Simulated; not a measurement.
# Ga3Dy, r2SCAN: a self-consistent calculation at fixed positions

Program: an electronic-structure code (development build), plane waves with its own PAW datasets. The cell is strained, with displaced atoms. It was generated, and needn't be a real material.

## Input

Lengths are in Å, energies in eV and positions fractional. Keys for the starting density, mixing and convergence are left out.

```yaml
crystal:
  lattice:
    - [4.499332, -0.053178, -0.06147]
    - [-0.053178, 4.399081, 0.018963]
    - [-0.06147, 0.018963, 4.293385]
  atoms:
    - { symbol: Ga, position: [0.98968, 0.501144, 0.510298] }
    - { symbol: Ga, position: [0.501349, 0.992856, 0.492519] }
    - { symbol: Ga, position: [0.514791, 0.498822, 0.006609] }
    - { symbol: Dy, position: [0.021797, 0.002793, 0.000454], spin: 5.0 }
kpoints:
  mp_grid: { grid: [4, 4, 4], shift: [0.0, 0.5, 0.0] }
magnetization:
  spin_polarized: true
scf:
  occupations: { method: fermi_dirac }
hamiltonian:
  pseudopotentials: { kind: paw }
  xc: r2scan
basis:
  ecutwfc: 500
```

## Result

- Free energy: -21990.9481 eV per cell, -5497.7370 eV per atom (its zero depends on the PAW datasets)
- Energy extrapolated to zero smearing: -21990.9028 eV per cell
- Valence electrons: 59
- k-points at the start of the run: 32
- Spin: collinear
- Total spin moment of the cell: about 4.7 μB

Electrons near each atom are the smooth valence density's integral over a sphere (radii in Å: Ga 1.40, Dy 1.40). The spheres may overlap, only waves up to 11 Å⁻¹ are summed, and the values aren't ionic charges. The spin moments are the program's own, from other spheres that don't overlap.

| Atom | Electrons | Spin moment, μB |
|---|---|---|
| Ga 1 | 11.92 | -0.02 |
| Ga 2 | 11.91 | -0.02 |
| Ga 3 | 11.89 | -0.02 |
| Dy 4 | 17.85 | 4.76 |

Long-wave Fourier components of the smooth valence density, as its integral over the cell times exp(-iG·r), in electrons:

| h k l | d, Å | Re | Im |
|---|---|---|---|
| 1 0 0 | 4.497 | 4.81 | -0.37 |
| 0 1 0 | 4.398 | 4.85 | 0.20 |
| 0 0 1 | 4.292 | 4.80 | -0.30 |
| 1 -1 0 | 3.182 | 3.54 | -2.67 |
| 1 0 -1 | 3.149 | 3.57 | -2.98 |
| 1 1 0 | 3.108 | 3.37 | -3.64 |
| 0 1 1 | 3.084 | 3.53 | -1.46 |
| 1 0 1 | 3.063 | 3.43 | -0.18 |
| 0 1 -1 | 3.059 | 3.46 | -0.08 |
| 1 -1 -1 | 2.588 | 35.9 | -1.48 |
| 1 1 -1 | 2.533 | 35.3 | -1.09 |
| 1 -1 1 | 2.526 | 35.2 | -2.47 |
| 1 1 1 | 2.501 | 34.9 | -2.09 |
| 2 0 0 | 2.248 | 31.9 | -3.17 |

This state isn't known to be the ground state. An open f shell has many self-consistent states, and a run often ends in a higher one.
